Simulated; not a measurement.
# Bi2O2Pt8, PBE: a self-consistent calculation at fixed positions

Program: an electronic-structure code (development build), plane waves with its own PAW datasets. The cell is a known structure type with other elements put in, then strained and with its atoms displaced. It was generated, and needn't be a real material.

## Input

Lengths are in Å, energies in eV and positions fractional. Keys for the starting density, mixing and convergence are left out.

```yaml
crystal:
  lattice:
    - [-0.013074, 5.3668, 0.009935]
    - [5.386009, -0.013074, -0.004822]
    - [2.692021, 2.665422, -6.191486]
  atoms:
    - { symbol: Bi, position: [0.500528, 0.50269, 0.998364] }
    - { symbol: Bi, position: [0.250805, 0.75507, 0.498963] }
    - { symbol: O, position: [0.999418, 0.003719, 0.001342] }
    - { symbol: O, position: [0.75192, 0.246365, 0.499912] }
    - { symbol: Pt, position: [0.233456, 0.291956, 0.838392] }
    - { symbol: Pt, position: [0.044059, 0.182413, 0.340669] }
    - { symbol: Pt, position: [0.930651, 0.864992, 0.842501] }
    - { symbol: Pt, position: [0.61811, 0.477971, 0.338889] }
    - { symbol: Pt, position: [0.522054, 0.958296, 0.663208] }
    - { symbol: Pt, position: [0.706113, 0.075525, 0.16053] }
    - { symbol: Pt, position: [0.812792, 0.378978, 0.663038] }
    - { symbol: Pt, position: [0.131917, 0.771692, 0.160616] }
kpoints:
  mp_grid: { grid: [4, 4, 3], shift: [0.5, 0.0, 0.0] }
magnetization:
  spin_polarized: false
scf:
  occupations: { method: fermi_dirac }
  lower_state_search: "off"
hamiltonian:
  pseudopotentials: { kind: paw }
  xc: pbe
basis:
  ecutwfc: 420
```

## Result

- Free energy: -126085.6931 eV per cell, -10507.1411 eV per atom (its zero depends on the PAW datasets)
- Energy extrapolated to zero smearing: -126085.5419 eV per cell
- Valence electrons: 186
- k-points at the start of the run: 24
- Spin: not polarised

Electrons near each atom are the smooth valence density's integral over a sphere (radii in Å: Bi 1.40, O 0.95, Pt 1.40). The spheres may overlap, only waves up to 11 Å⁻¹ are summed, and the values aren't ionic charges.

| Atom | Electrons |
|---|---|
| Bi 1 | 13.32 |
| Bi 2 | 13.27 |
| O 3 | 6.68 |
| O 4 | 6.73 |
| Pt 5 | 17.83 |
| Pt 6 | 17.85 |
| Pt 7 | 17.79 |
| Pt 8 | 17.76 |
| Pt 9 | 17.87 |
| Pt 10 | 17.78 |
| Pt 11 | 17.81 |
| Pt 12 | 17.80 |

Long-wave Fourier components of the smooth valence density, as its integral over the cell times exp(-iG·r), in electrons:

| h k l | d, Å | Re | Im |
|---|---|---|---|
| 0 0 1 | 6.194 | 0.54 | 0.19 |
| 0 1 1 | 4.942 | 9.18 | 10.4 |
| 0 1 0 | 4.936 | 10.2 | -10.7 |
| 1 0 0 | 4.931 | 8.91 | 10.2 |
| 1 0 1 | 4.918 | 9.40 | -10.5 |
| 1 -1 0 | 3.811 | -0.32 | -1.15 |
| 1 1 1 | 3.792 | -0.60 | -0.12 |
| 0 1 2 | 3.280 | 5.18 | -4.61 |
| 1 0 -1 | 3.279 | 5.51 | -4.15 |
| 0 1 -1 | 3.274 | 4.91 | 5.37 |
| 1 0 2 | 3.267 | 6.48 | 5.05 |
| 1 -1 -1 | 3.251 | 32.1 | -0.63 |
| 1 -1 1 | 3.240 | 32.0 | 0.17 |
| 1 1 0 | 3.236 | 33.0 | 0.11 |

This state isn't known to be the ground state.
